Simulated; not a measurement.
# Se2Ni2, a composed functional: a self-consistent calculation at fixed positions

Program: an electronic-structure code (development build), plane waves with its own PAW datasets. The cell is strained, with displaced atoms. It was generated, and needn't be a real material.

## Input

Lengths are in Å, energies in eV and positions fractional. Keys for the starting density, mixing and convergence are left out.

```yaml
crystal:
  lattice:
    - [1.965547, 3.563105, -0.001386]
    - [-2.165041, 3.678283, 0.004194]
    - [-0.009269, 0.002693, 6.861278]
  atoms:
    - { symbol: Se, position: [0.325226, 0.347158, 0.296231] }
    - { symbol: Se, position: [0.615668, 0.698573, 0.754969] }
    - { symbol: Ni, position: [0.996644, 0.043556, 0.965159], spin: 2.0 }
    - { symbol: Ni, position: [0.97762, 0.995773, 0.509101], spin: -2.0 }
kpoints:
  mp_grid: { grid: [3, 3, 2], shift: [0, 0, 0] }
magnetization:
  spin_polarized: true
scf:
  occupations: { method: fermi_dirac }
hamiltonian:
  pseudopotentials: { kind: paw }
  xc: { preset: r2scan0, exx: 0.092 }
basis:
  ecutwfc: 500
```

## Result

The hybrid ran on the mesh above. Its free energy and density were then corrected to a 5×5×3 mesh, by adding the change that an r2SCAN run showed between the two meshes.

- Free energy: -22643.3921 eV per cell, -5660.8480 eV per atom (its zero depends on the PAW datasets)
- Valence electrons: 68
- k-points at the start of the run: 10
- Spin: collinear
- Total spin moment of the cell: about 0.0 μB

Electrons near each atom are the smooth valence density's integral over a sphere (radii in Å: Se 1.40, Ni 1.38). The spheres may overlap, only waves up to 11 Å⁻¹ are summed, and the values aren't ionic charges. The spin moments are the program's own, from other spheres that don't overlap.

| Atom | Electrons | Spin moment, μB |
|---|---|---|
| Se 1 | 14.82 | -0.09 |
| Se 2 | 14.88 | 0.09 |
| Ni 3 | 16.66 | 1.55 |
| Ni 4 | 16.73 | -1.55 |

Long-wave Fourier components of the smooth valence density, as its integral over the cell times exp(-iG·r), in electrons:

| h k l | d, Å | Re | Im |
|---|---|---|---|
| 0 0 1 | 6.861 | -4.18 | 5.15 |
| 0 1 0 | 3.672 | 17.7 | -1.96 |
| 1 1 0 | 3.616 | 17.8 | -1.66 |
| 1 0 0 | 3.501 | 14.1 | -0.40 |
| 0 0 2 | 3.431 | 5.30 | 11.7 |
| 0 1 1 | 3.241 | -18.1 | 5.36 |
| 0 1 -1 | 3.234 | 19.9 | -7.39 |
| 1 1 1 | 3.200 | 21.4 | -4.54 |
| 1 1 -1 | 3.198 | -19.8 | -13.2 |
| 1 0 -1 | 3.121 | 18.0 | 1.14 |
| 1 0 1 | 3.116 | -16.0 | 1.73 |
| 0 1 2 | 2.510 | 35.6 | -4.66 |
| 0 1 -2 | 2.504 | 25.2 | -5.66 |
| 1 1 2 | 2.490 | 27.5 | 2.01 |

This state isn't known to be the ground state.
